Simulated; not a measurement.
# Co2B2Ho, a composed functional: a self-consistent calculation at fixed positions

Program: an electronic-structure code (development build), plane waves with its own PAW datasets. The cell is strained, with displaced atoms. It was generated, and needn't be a real material.

## Input

Lengths are in Å, energies in eV and positions fractional. Keys for the starting density, mixing and convergence are left out.

```yaml
crystal:
  lattice:
    - [0.005173, 3.636601, -0.001848]
    - [3.606338, 0.005173, 0.007184]
    - [1.7964, 1.823294, -4.692234]
  atoms:
    - { symbol: Co, position: [0.708838, 0.222737, 0.514815] }
    - { symbol: Co, position: [0.265885, 0.735712, 0.515004] }
    - { symbol: B, position: [0.402483, 0.371268, 0.237217] }
    - { symbol: B, position: [0.620263, 0.607226, 0.750896] }
    - { symbol: Ho, position: [0.985394, 0.042523, 0.981707] }
kpoints:
  mp_grid: { grid: [5, 5, 4], shift: [0.5, 0.5, 0.5] }
magnetization:
  spin_polarized: false
scf:
  occupations: { method: fermi_dirac }
  lower_state_search: standard
hamiltonian:
  pseudopotentials: { kind: paw }
  xc: { exchange: r2scan, correlation: pbe }
basis:
  ecutwfc: 500
```

## Result

- Free energy: -21902.1931 eV per cell, -4380.4386 eV per atom (its zero depends on the PAW datasets)
- Energy extrapolated to zero smearing: -21901.9957 eV per cell
- Valence electrons: 61
- k-points at the start of the run: 50
- Spin: not polarised

Electrons near each atom are the smooth valence density's integral over a sphere (radii in Å: Co 1.39, B 1.15, Ho 1.40). The spheres may overlap, only waves up to 11 Å⁻¹ are summed, and the values aren't ionic charges.

| Atom | Electrons |
|---|---|
| Co 1 | 17.12 |
| Co 2 | 17.10 |
| B 3 | 2.71 |
| B 4 | 2.86 |
| Ho 5 | 18.97 |

Long-wave Fourier components of the smooth valence density, as its integral over the cell times exp(-iG·r), in electrons:

| h k l | d, Å | Re | Im |
|---|---|---|---|
| 0 0 1 | 4.695 | -12.6 | 4.78 |
| 1 0 1 | 3.392 | 17.0 | 3.02 |
| 1 0 0 | 3.390 | 7.23 | 1.17 |
| 0 1 0 | 3.371 | 12.7 | -3.90 |
| 0 1 1 | 3.362 | 11.0 | -2.53 |
| 1 1 1 | 2.564 | -8.35 | -3.28 |
| 1 -1 0 | 2.557 | -9.58 | 5.07 |
| 1 0 2 | 2.373 | 7.91 | 3.94 |
| 1 0 -1 | 2.371 | 16.0 | 0.33 |
| 0 1 -1 | 2.369 | 10.6 | -4.31 |
| 0 1 2 | 2.359 | 13.2 | -0.33 |
| 0 0 2 | 2.347 | 30.3 | -1.67 |
| 1 1 0 | 2.252 | 30.7 | 2.42 |
| 1 -1 1 | 2.249 | 30.0 | 1.84 |

This state isn't known to be the ground state.
